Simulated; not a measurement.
# Hg2I4, r2SCAN: a self-consistent calculation at fixed positions

Program: an electronic-structure code (development build), plane waves with its own PAW datasets. The cell matches entry 9015332 of the Crystallography Open Database, at 0.998 times its volume per atom.

## Input

Lengths are in Å, energies in eV and positions fractional. Keys for the starting density, mixing and convergence are left out.

```yaml
crystal:
  lattice:
    - [4.354747, 0.0, 0.0]
    - [0.0, 4.354747, 0.0]
    - [0.0, 0.0, 12.290819]
  atoms:
    - { symbol: Hg, position: [0.25, 0.75, 0.25] }
    - { symbol: Hg, position: [0.75, 0.25, 0.75] }
    - { symbol: I, position: [0.25, 0.25, 0.3915] }
    - { symbol: I, position: [0.25, 0.25, 0.8915] }
    - { symbol: I, position: [0.75, 0.75, 0.6085] }
    - { symbol: I, position: [0.75, 0.75, 0.1085] }
kpoints:
  mp_grid: { grid: [4, 4, 2], shift: [0.0, 0.0, 0.5] }
magnetization:
  spin_polarized: false
scf:
  occupations: { method: fermi_dirac, width: 0.0376 }
  lower_state_search: "off"
hamiltonian:
  pseudopotentials: { kind: paw }
  xc: r2scan
basis:
  ecutwfc: 500
```

## Result

- Free energy: -57769.7779 eV per cell, -9628.2963 eV per atom (its zero depends on the PAW datasets)
- Energy extrapolated to zero smearing: -57769.7779 eV per cell
- Valence electrons: 108
- k-points at the start of the run: 6
- Spin: not polarised

Electrons near each atom are the smooth valence density's integral over a sphere (radii in Å: Hg 1.40, I 1.40). The spheres may overlap, only waves up to 11 Å⁻¹ are summed, and the values aren't ionic charges.

| Atom | Electrons |
|---|---|
| Hg 1 | 18.57 |
| Hg 2 | 18.57 |
| I 3 | 15.09 |
| I 4 | 15.09 |
| I 5 | 15.09 |
| I 6 | 15.09 |

Long-wave Fourier components of the smooth valence density, as its integral over the cell times exp(-iG·r), in electrons:

| h k l | d, Å | Re | Im |
|---|---|---|---|
| 0 0 2 | 6.145 | -23.0 | 0.00 |
| 0 1 1 | 4.105 | 30.3 | 0.00 |
| 0 1 -1 | 4.105 | -30.3 | 0.00 |
| 1 0 1 | 4.105 | -30.3 | 0.00 |
| 1 0 -1 | 4.105 | 30.3 | 0.00 |
| 0 1 2 | 3.553 | 45.1 | 0.00 |
| 0 1 -2 | 3.553 | -45.1 | 0.00 |
| 1 0 2 | 3.553 | 45.1 | 0.00 |
| 1 0 -2 | 3.553 | -45.1 | 0.00 |
| 1 1 0 | 3.079 | -15.7 | 0.00 |
| 1 -1 0 | 3.079 | 15.7 | 0.00 |
| 0 0 4 | 3.073 | -12.4 | 0.00 |
| 0 1 3 | 2.984 | -25.0 | 0.00 |
| 0 1 -3 | 2.984 | 25.0 | 0.00 |

This state isn't known to be the ground state.
